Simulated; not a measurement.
# B2Yb2Rh6, PBE: a self-consistent calculation at fixed positions

Program: an electronic-structure code (development build), plane waves with its own PAW datasets. The cell is disordered. It was generated, and needn't be a real material.

## Input

Lengths are in Å, energies in eV and positions fractional. Keys for the starting density, mixing and convergence are left out.

```yaml
crystal:
  lattice:
    - [4.951899, -0.459432, -0.319432]
    - [-0.31889, 5.96284, 0.483589]
    - [-0.18832, 0.584608, 5.450787]
  atoms:
    - { symbol: B, position: [0.095014, 0.202419, 0.948695] }
    - { symbol: B, position: [0.985964, 0.567228, 0.621534] }
    - { symbol: Yb, position: [0.412417, 0.55743, 0.892538] }
    - { symbol: Yb, position: [0.585962, 0.050389, 0.619392] }
    - { symbol: Rh, position: [0.811071, 0.817966, 0.168921] }
    - { symbol: Rh, position: [0.337202, 0.875872, 0.19219] }
    - { symbol: Rh, position: [0.086958, 0.112856, 0.378694] }
    - { symbol: Rh, position: [0.792547, 0.398666, 0.248599] }
    - { symbol: Rh, position: [0.059317, 0.87392, 0.790612] }
    - { symbol: Rh, position: [0.378192, 0.479486, 0.412252] }
kpoints:
  mp_grid: { grid: [4, 3, 4], shift: [0.5, 0.5, 0.0] }
magnetization:
  spin_polarized: false
scf:
  occupations: { method: gaussian, width: 0.0736 }
  lower_state_search: "off"
hamiltonian:
  pseudopotentials: { kind: paw }
  xc: pbe
basis:
  ecutwfc: 420
```

## Result

- Free energy: -66314.4208 eV per cell, -6631.4421 eV per atom (its zero depends on the PAW datasets)
- Energy extrapolated to zero smearing: -66314.4021 eV per cell
- Valence electrons: 156
- k-points at the start of the run: 24
- Spin: not polarised

Electrons near each atom are the smooth valence density's integral over a sphere (radii in Å: B 1.15, Yb 1.40, Rh 1.40). The spheres may overlap, only waves up to 11 Å⁻¹ are summed, and the values aren't ionic charges.

| Atom | Electrons |
|---|---|
| B 1 | 2.45 |
| B 2 | 2.39 |
| Yb 3 | 22.40 |
| Yb 4 | 22.27 |
| Rh 5 | 16.54 |
| Rh 6 | 16.58 |
| Rh 7 | 16.76 |
| Rh 8 | 16.45 |
| Rh 9 | 16.70 |
| Rh 10 | 16.44 |

Long-wave Fourier components of the smooth valence density, as the integral over the cell of the density times exp(-iG·r), in electrons:

| h k l | d, Å | Re | Im |
|---|---|---|---|
| 0 1 0 | 5.832 | 10.5 | 13.7 |
| 0 0 1 | 5.369 | -5.30 | -14.9 |
| 1 0 0 | 4.911 | -14.1 | -8.90 |
| 0 1 1 | 4.347 | -18.4 | 33.2 |
| 1 -1 0 | 4.029 | 11.5 | 6.79 |
| 1 0 -1 | 3.781 | -5.16 | 8.86 |
| 0 1 -1 | 3.645 | -8.57 | 19.2 |
| 1 -1 -1 | 3.560 | 14.9 | 3.04 |
| 1 1 0 | 3.533 | 24.9 | 4.61 |
| 1 0 1 | 3.485 | 9.34 | -13.8 |
| 1 1 1 | 3.017 | -17.7 | -1.17 |
| 1 -1 1 | 2.966 | 3.81 | -5.08 |
| 0 2 0 | 2.916 | 32.8 | 9.21 |
| 1 1 -1 | 2.889 | 41.5 | -12.2 |

This state isn't known to be the ground state.
